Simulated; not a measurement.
# Pd2Si2Re, a composed functional: a self-consistent calculation at fixed positions

Program: an electronic-structure code (development build), plane waves with its own PAW datasets. The cell is a known structure type with other elements put in, then strained and with its atoms displaced. It was generated, and needn't be a real material.

## Input

Lengths are in Å, energies in eV and positions fractional. Keys for the starting density, mixing and convergence are left out.

```yaml
crystal:
  lattice:
    - [-0.027501, 4.005834, 0.027757]
    - [3.980689, -0.027501, 0.021312]
    - [1.951648, 1.956677, -4.533598]
  atoms:
    - { symbol: Pd, position: [0.750764, 0.294184, 0.500905] }
    - { symbol: Pd, position: [0.231177, 0.749639, 0.477672] }
    - { symbol: Si, position: [0.410237, 0.377539, 0.20894] }
    - { symbol: Si, position: [0.624325, 0.60883, 0.772207] }
    - { symbol: Re, position: [0.019709, 0.006221, 0.985579] }
kpoints:
  mp_grid: { grid: [3, 3, 3], shift: [0, 0, 0] }
magnetization:
  spin_polarized: false
scf:
  occupations: { method: fermi_dirac }
hamiltonian:
  pseudopotentials: { kind: paw }
  xc:
    exchange: pbe
    correlation: pbe
    exx: [{ coeff: 0.203, omega: 0.453 }, { coeff: 0.134 }]
basis:
  ecutwfc: 420
```

## Result

The hybrid ran on the mesh above. Its free energy and density were then corrected to a 5×5×4 mesh, by adding the change that a PBE run showed between the two meshes.

- Free energy: -26087.1044 eV per cell, -5217.4209 eV per atom (its zero depends on the PAW datasets)
- Valence electrons: 59
- k-points at the start of the run: 14
- Spin: not polarised

Electrons near each atom are the smooth valence density's integral over a sphere (radii in Å: Pd 1.40, Si 1.40, Re 1.40). The spheres may overlap, only waves up to 11 Å⁻¹ are summed, and the values aren't ionic charges.

| Atom | Electrons |
|---|---|
| Pd 1 | 17.85 |
| Pd 2 | 17.83 |
| Si 3 | 4.16 |
| Si 4 | 4.30 |
| Re 5 | 13.24 |

Long-wave Fourier components of the smooth valence density, as its integral over the cell times exp(-iG·r), in electrons:

| h k l | d, Å | Re | Im |
|---|---|---|---|
| 0 0 1 | 4.558 | -17.1 | -0.89 |
| 1 0 0 | 3.686 | 8.78 | -0.84 |
| 0 1 0 | 3.662 | 3.59 | 0.01 |
| 1 0 1 | 3.648 | 3.66 | -0.65 |
| 0 1 1 | 3.633 | 12.7 | -0.18 |
| 1 -1 0 | 2.843 | -12.3 | -5.31 |
| 1 1 1 | 2.804 | -11.9 | -0.27 |
| 1 0 -1 | 2.437 | 6.65 | -1.40 |
| 0 1 -1 | 2.428 | 7.77 | -1.06 |
| 1 -1 -1 | 2.415 | 24.8 | 1.30 |
| 1 -1 1 | 2.410 | 24.6 | 4.96 |
| 1 1 0 | 2.407 | 24.7 | -2.52 |
| 1 0 2 | 2.404 | 10.2 | 1.09 |
| 0 1 2 | 2.402 | 0.95 | 0.94 |

This state isn't known to be the ground state.
